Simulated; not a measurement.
# SbSe4Na3, Hartree-Fock: a self-consistent calculation at fixed positions

Program: an electronic-structure code (development build), plane waves with its own PAW datasets. The cell is strained, with displaced atoms. It was generated, and needn't be a real material.

## Input

Lengths are in Å, energies in eV and positions fractional. Keys for the starting density, mixing and convergence are left out.

```yaml
crystal:
  lattice:
    - [-3.778878, 3.841921, 3.875851]
    - [3.801563, -3.809469, 3.866084]
    - [3.778604, 3.809195, -3.843399]
  atoms:
    - { symbol: Sb, position: [0.014643, 0.032701, 0.008342] }
    - { symbol: Se, position: [0.391184, 0.380479, 0.38399] }
    - { symbol: Se, position: [0.643632, 0.031102, 0.030624] }
    - { symbol: Se, position: [0.081703, 0.039218, 0.639007] }
    - { symbol: Se, position: [0.03452, 0.65736, 0.029449] }
    - { symbol: Na, position: [0.96842, 0.483347, 0.492684] }
    - { symbol: Na, position: [0.504516, 0.002935, 0.526301] }
    - { symbol: Na, position: [0.472473, 0.482964, 0.975634] }
kpoints:
  mp_grid: { grid: [2, 2, 2], shift: [0, 0, 0] }
magnetization:
  spin_polarized: false
scf:
  occupations: { method: fermi_dirac }
hamiltonian:
  pseudopotentials: { kind: paw }
  xc: hf
basis:
  ecutwfc: 420
```

## Result

The hybrid ran on the mesh above. Its free energy and density were then corrected to a 4×4×4 mesh, by adding the change that a PBE run showed between the two meshes.

- Free energy: -32580.6194 eV per cell, -4072.5774 eV per atom (its zero depends on the PAW datasets)
- Valence electrons: 106
- k-points at the start of the run: 8
- Spin: not polarised

Electrons near each atom are the smooth valence density's integral over a sphere (radii in Å: Sb 1.40, Se 1.40, Na 1.40). The spheres may overlap, only waves up to 11 Å⁻¹ are summed, and the values aren't ionic charges.

| Atom | Electrons |
|---|---|
| Sb 1 | 13.03 |
| Se 2 | 15.09 |
| Se 3 | 15.02 |
| Se 4 | 14.98 |
| Se 5 | 15.00 |
| Na 6 | 8.16 |
| Na 7 | 8.15 |
| Na 8 | 8.20 |

Long-wave Fourier components of the smooth valence density, as the integral over the cell of the density times exp(-iG·r), in electrons:

| h k l | d, Å | Re | Im |
|---|---|---|---|
| 1 0 0 | 5.465 | 10.6 | -8.55 |
| 0 1 0 | 5.432 | 13.5 | -8.30 |
| 0 1 -1 | 5.419 | 11.1 | -0.01 |
| 1 0 -1 | 5.400 | 8.47 | 2.39 |
| 1 -1 0 | 5.385 | 11.0 | -4.14 |
| 0 0 1 | 5.385 | 12.4 | -2.37 |
| 1 1 -1 | 3.871 | -4.95 | 12.2 |
| 1 -1 1 | 3.825 | -1.63 | 8.38 |
| 1 -1 -1 | 3.790 | -5.32 | 0.26 |
| 1 1 0 | 3.158 | 2.57 | 21.7 |
| 2 0 -1 | 3.146 | -7.39 | -22.3 |
| 0 2 -1 | 3.140 | -8.16 | -30.1 |
| 1 0 1 | 3.136 | 7.58 | 21.4 |
| 2 -1 0 | 3.130 | -8.46 | -35.2 |

This state isn't known to be the ground state.
